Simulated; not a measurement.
# Co2Sb2, r2SCAN: a self-consistent calculation at fixed positions

Program: an electronic-structure code (development build), plane waves with its own PAW datasets. The cell is a known structure type with other elements put in, at an estimated volume. It was generated, and needn't be a real material.

## Input

Lengths are in Å, energies in eV and positions fractional. Keys for the starting density, mixing and convergence are left out.

```yaml
crystal:
  lattice:
    - [2.76847228, 2.76847228, 0.0]
    - [-2.76847228, 2.76847228, 0.0]
    - [0.0, 0.0, 5.53694456]
  atoms:
    - { symbol: Co, position: [0.0, 0.0, 0.0], spin: 4.0 }
    - { symbol: Co, position: [0.5, 0.5, 0.5], spin: -4.0 }
    - { symbol: Sb, position: [0.0, 0.0, 0.5] }
    - { symbol: Sb, position: [0.5, 0.5, 0.0] }
kpoints:
  mp_grid: { grid: [5, 5, 3], shift: [0.5, 0.5, 0.0] }
magnetization:
  spin_polarized: true
scf:
  occupations: { method: gaussian, width: 0.0468 }
  lower_state_search: "off"
hamiltonian:
  pseudopotentials: { kind: paw }
  xc: r2scan
basis:
  ecutwfc: 500
```

## Result

- Free energy: -23259.6032 eV per cell, -5814.9008 eV per atom (its zero depends on the PAW datasets)
- Energy extrapolated to zero smearing: -23259.6018 eV per cell
- Valence electrons: 64
- k-points at the start of the run: 12
- Spin: collinear
- Total spin moment of the cell: about 0.0 μB

Electrons near each atom are the smooth valence density's integral over a sphere (radii in Å: Co 1.39, Sb 1.40). The spheres may overlap, only waves up to 11 Å⁻¹ are summed, and the values aren't ionic charges. The spin moments are the program's own, from other spheres that don't overlap.

| Atom | Electrons | Spin moment, μB |
|---|---|---|
| Co 1 | 16.25 | 1.88 |
| Co 2 | 16.25 | -1.88 |
| Sb 3 | 13.07 | -0.02 |
| Sb 4 | 13.07 | 0.02 |

Long-wave Fourier components of the smooth valence density, as the integral over the cell of the density times exp(-iG·r), in electrons:

| h k l | d, Å | Re | Im |
|---|---|---|---|
| 0 1 1 | 3.197 | 7.25 | 0.00 |
| 0 1 -1 | 3.197 | 7.25 | 0.00 |
| 1 0 1 | 3.197 | 7.25 | 0.00 |
| 1 0 -1 | 3.197 | 7.25 | 0.00 |
| 0 0 2 | 2.768 | 40.3 | 0.00 |
| 1 1 0 | 2.768 | 40.5 | 0.00 |
| 1 -1 0 | 2.768 | 40.5 | 0.00 |
| 0 2 0 | 1.958 | 30.2 | 0.00 |
| 1 1 2 | 1.958 | 30.2 | 0.00 |
| 1 1 -2 | 1.958 | 30.2 | 0.00 |
| 1 -1 2 | 1.958 | 30.2 | 0.00 |
| 1 -1 -2 | 1.958 | 30.2 | 0.00 |
| 2 0 0 | 1.958 | 30.2 | 0.00 |
| 0 1 3 | 1.669 | 6.81 | 0.00 |

This state isn't known to be the ground state.
